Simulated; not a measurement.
# Cs2Cl6Tl2, RPBE: a self-consistent calculation at fixed positions

Program: an electronic-structure code (development build), plane waves with its own PAW datasets. The cell is a known structure type with other elements put in, at an estimated volume, with no exact symmetry. It was generated, and needn't be a real material.

## Input

Lengths are in Å, energies in eV and positions fractional. Keys for the starting density, mixing and convergence are left out.

```yaml
crystal:
  lattice:
    - [7.7065106, 0.14500911, -0.09457042]
    - [-3.72767428, 6.62710092, 0.02322923]
    - [-0.08091602, -0.02376702, 6.79149648]
  atoms:
    - { symbol: Cs, position: [0.649818, 0.290757, 0.243096] }
    - { symbol: Cs, position: [0.30937, 0.657478, 0.754274] }
    - { symbol: Cl, position: [0.163062, 0.831122, 0.262269] }
    - { symbol: Cl, position: [0.321784, 0.171274, 0.744136] }
    - { symbol: Cl, position: [0.148332, 0.331549, 0.25289] }
    - { symbol: Cl, position: [0.841796, 0.155584, 0.745351] }
    - { symbol: Cl, position: [0.673385, 0.833436, 0.228217] }
    - { symbol: Cl, position: [0.855333, 0.653517, 0.759385] }
    - { symbol: Tl, position: [0.010294, 0.996378, 0.000585] }
    - { symbol: Tl, position: [0.997249, 0.002046, 0.478954] }
kpoints:
  mp_grid: { grid: [3, 3, 3], shift: [0.5, 0.0, 0.5] }
magnetization:
  spin_polarized: false
scf:
  occupations: { method: fermi_dirac }
  lower_state_search: "off"
hamiltonian:
  pseudopotentials: { kind: paw }
  xc: rpbe
basis:
  ecutwfc: 420
```

## Result

- Free energy: -40790.4230 eV per cell, -4079.0423 eV per atom (its zero depends on the PAW datasets)
- Energy extrapolated to zero smearing: -40790.3239 eV per cell
- Valence electrons: 86
- k-points at the start of the run: 14
- Spin: not polarised

Electrons near each atom are the smooth valence density's integral over a sphere (radii in Å: Cs 1.40, Cl 1.28, Tl 1.40). The spheres may overlap, only waves up to 11 Å⁻¹ are summed, and the values aren't ionic charges.

| Atom | Electrons |
|---|---|
| Cs 1 | 6.69 |
| Cs 2 | 6.69 |
| Cl 3 | 6.20 |
| Cl 4 | 6.19 |
| Cl 5 | 6.19 |
| Cl 6 | 6.19 |
| Cl 7 | 6.19 |
| Cl 8 | 6.17 |
| Tl 9 | 11.20 |
| Tl 10 | 11.21 |

Long-wave Fourier components of the smooth valence density, as its integral over the cell times exp(-iG·r), in electrons:

| h k l | d, Å | Re | Im |
|---|---|---|---|
| 0 0 1 | 6.790 | 0.80 | -1.37 |
| 1 0 0 | 6.786 | 24.2 | -1.61 |
| 0 1 0 | 6.696 | 22.6 | -0.90 |
| 1 -1 0 | 6.570 | 19.6 | -0.11 |
| 1 0 -1 | 4.860 | -2.11 | 0.35 |
| 0 1 -1 | 4.783 | 0.34 | 4.31 |
| 1 -1 -1 | 4.763 | -0.24 | 0.17 |
| 0 1 1 | 4.752 | -0.75 | -1.97 |
| 1 0 1 | 4.742 | 0.93 | 0.97 |
| 1 -1 1 | 4.681 | 1.12 | -1.35 |
| 1 1 0 | 3.926 | 16.5 | 2.20 |
| 2 -1 0 | 3.850 | 16.2 | -0.46 |
| 1 -2 0 | 3.801 | 16.3 | 0.04 |
| 1 1 -1 | 3.426 | -0.99 | 0.68 |

This state isn't known to be the ground state.
